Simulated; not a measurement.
# K4OBr2, PBE: a self-consistent calculation at fixed positions

Program: an electronic-structure code (development build), plane waves with its own PAW datasets. The cell matches entry 9007797 of the Crystallography Open Database, at 0.973 times its volume per atom.

## Input

Lengths are in Å, energies in eV and positions fractional. Keys for the starting density, mixing and convergence are left out.

```yaml
crystal:
  lattice:
    - [0.0, 5.098965, 0.0]
    - [5.098965, 0.0, 0.0]
    - [2.549483, 2.549483, -8.189562]
  atoms:
    - { symbol: K, position: [0.5, 0.0, 0.0] }
    - { symbol: K, position: [0.0, 0.5, 0.0] }
    - { symbol: K, position: [0.1553, 0.1553, 0.6894] }
    - { symbol: K, position: [0.8447, 0.8447, 0.3106] }
    - { symbol: O, position: [0.0, 0.0, 0.0] }
    - { symbol: Br, position: [0.3539, 0.3539, 0.2922] }
    - { symbol: Br, position: [0.6461, 0.6461, 0.7078] }
kpoints:
  mp_grid: { grid: [4, 4, 3], shift: [0.5, 0.5, 0.5] }
magnetization:
  spin_polarized: false
scf:
  occupations: { method: fermi_dirac }
  lower_state_search: "off"
hamiltonian:
  pseudopotentials: { kind: paw }
  xc: pbe
basis:
  ecutwfc: 420
```

## Result

- Free energy: -12292.6432 eV per cell, -1756.0919 eV per atom (its zero depends on the PAW datasets)
- Energy extrapolated to zero smearing: -12292.6431 eV per cell
- Valence electrons: 56
- k-points at the start of the run: 16
- Spin: not polarised

Electrons near each atom are the smooth valence density's integral over a sphere (radii in Å: K 1.40, O 0.95, Br 1.40). The spheres may overlap, only waves up to 11 Å⁻¹ are summed, and the values aren't ionic charges.

| Atom | Electrons |
|---|---|
| K 1 | 7.91 |
| K 2 | 7.91 |
| K 3 | 7.86 |
| K 4 | 7.86 |
| O 5 | 5.59 |
| Br 6 | 6.09 |
| Br 7 | 6.09 |

Long-wave Fourier components of the smooth valence density, as its integral over the cell times exp(-iG·r), in electrons:

| h k l | d, Å | Re | Im |
|---|---|---|---|
| 0 0 1 | 8.190 | 13.0 | 0.00 |
| 0 1 0 | 4.869 | 7.32 | 0.00 |
| 0 1 1 | 4.869 | 7.32 | 0.00 |
| 1 0 0 | 4.869 | 7.32 | 0.00 |
| 1 0 1 | 4.869 | 7.32 | 0.00 |
| 0 0 2 | 4.095 | 1.46 | 0.00 |
| 0 1 2 | 3.727 | 1.20 | 0.00 |
| 0 1 -1 | 3.727 | 1.20 | 0.00 |
| 1 0 2 | 3.727 | 1.20 | 0.00 |
| 1 0 -1 | 3.727 | 1.20 | 0.00 |
| 1 -1 0 | 3.606 | 13.0 | 0.00 |
| 1 1 1 | 3.606 | 13.0 | 0.00 |
| 1 -1 1 | 3.300 | -11.9 | 0.00 |
| 1 1 0 | 3.300 | -11.9 | 0.00 |

This state isn't known to be the ground state.
